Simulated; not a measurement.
# Pb8Se4, PBE: a self-consistent calculation at fixed positions

Program: an electronic-structure code (development build), plane waves with its own PAW datasets. The cell is a known structure type with other elements put in, at an estimated volume. It was generated, and needn't be a real material.

## Input

Lengths are in Å, energies in eV and positions fractional. Keys for the starting density, mixing and convergence are left out.

```yaml
crystal:
  lattice:
    - [6.505997, 0.0, 0.0]
    - [0.0, 5.734082, 0.0]
    - [0.0, 0.0, 9.659716]
  atoms:
    - { symbol: Pb, position: [0.247, 0.152, 0.841] }
    - { symbol: Pb, position: [0.753, 0.848, 0.341] }
    - { symbol: Pb, position: [0.753, 0.152, 0.841] }
    - { symbol: Pb, position: [0.247, 0.848, 0.341] }
    - { symbol: Pb, position: [0.5, 0.62, 0.961] }
    - { symbol: Pb, position: [0.5, 0.38, 0.461] }
    - { symbol: Pb, position: [0.0, 0.746, 0.672] }
    - { symbol: Pb, position: [0.0, 0.254, 0.172] }
    - { symbol: Se, position: [0.5, 0.2516, 0.0] }
    - { symbol: Se, position: [0.5, 0.7484, 0.5] }
    - { symbol: Se, position: [0.0, 0.1219, 0.3748] }
    - { symbol: Se, position: [0.0, 0.8781, 0.8748] }
kpoints:
  mp_grid: { grid: [3, 3, 2], shift: [0.0, 0.0, 0.5] }
magnetization:
  spin_polarized: false
scf:
  occupations: { method: fermi_dirac }
  lower_state_search: "off"
hamiltonian:
  pseudopotentials: { kind: paw }
  xc: pbe
basis:
  ecutwfc: 420
```

## Result

- Free energy: -117101.4638 eV per cell, -9758.4553 eV per atom (its zero depends on the PAW datasets)
- Energy extrapolated to zero smearing: -117101.3564 eV per cell
- Valence electrons: 176
- k-points at the start of the run: 4
- Spin: not polarised

Electrons near each atom are the smooth valence density's integral over a sphere (radii in Å: Pb 1.40, Se 1.40). The spheres may overlap, only waves up to 11 Å⁻¹ are summed, and the values aren't ionic charges.

| Atom | Electrons |
|---|---|
| Pb 1 | 12.48 |
| Pb 2 | 12.48 |
| Pb 3 | 12.48 |
| Pb 4 | 12.48 |
| Pb 5 | 12.33 |
| Pb 6 | 12.33 |
| Pb 7 | 12.42 |
| Pb 8 | 12.42 |
| Se 9 | 15.93 |
| Se 10 | 15.93 |
| Se 11 | 16.13 |
| Se 12 | 16.13 |

Long-wave Fourier components of the smooth valence density, as its integral over the cell times exp(-iG·r), in electrons:

| h k l | d, Å | Re | Im |
|---|---|---|---|
| 1 0 0 | 6.506 | 0.93 | 0.00 |
| 0 1 0 | 5.734 | 29.3 | 0.00 |
| 0 1 1 | 4.931 | -6.23 | -28.7 |
| 0 1 -1 | 4.931 | 6.23 | -28.7 |
| 0 0 2 | 4.830 | 16.1 | 58.0 |
| 1 1 0 | 4.302 | 33.2 | 0.00 |
| 1 -1 0 | 4.302 | 33.2 | 0.00 |
| 1 1 1 | 3.930 | -25.2 | 15.8 |
| 1 1 -1 | 3.930 | 25.2 | 15.8 |
| 1 -1 1 | 3.930 | 25.2 | -15.8 |
| 1 -1 -1 | 3.930 | -25.2 | -15.8 |
| 1 0 2 | 3.878 | -52.0 | 1.47 |
| 1 0 -2 | 3.878 | -52.0 | -1.47 |
| 0 1 2 | 3.694 | -20.2 | 30.7 |

This state isn't known to be the ground state.
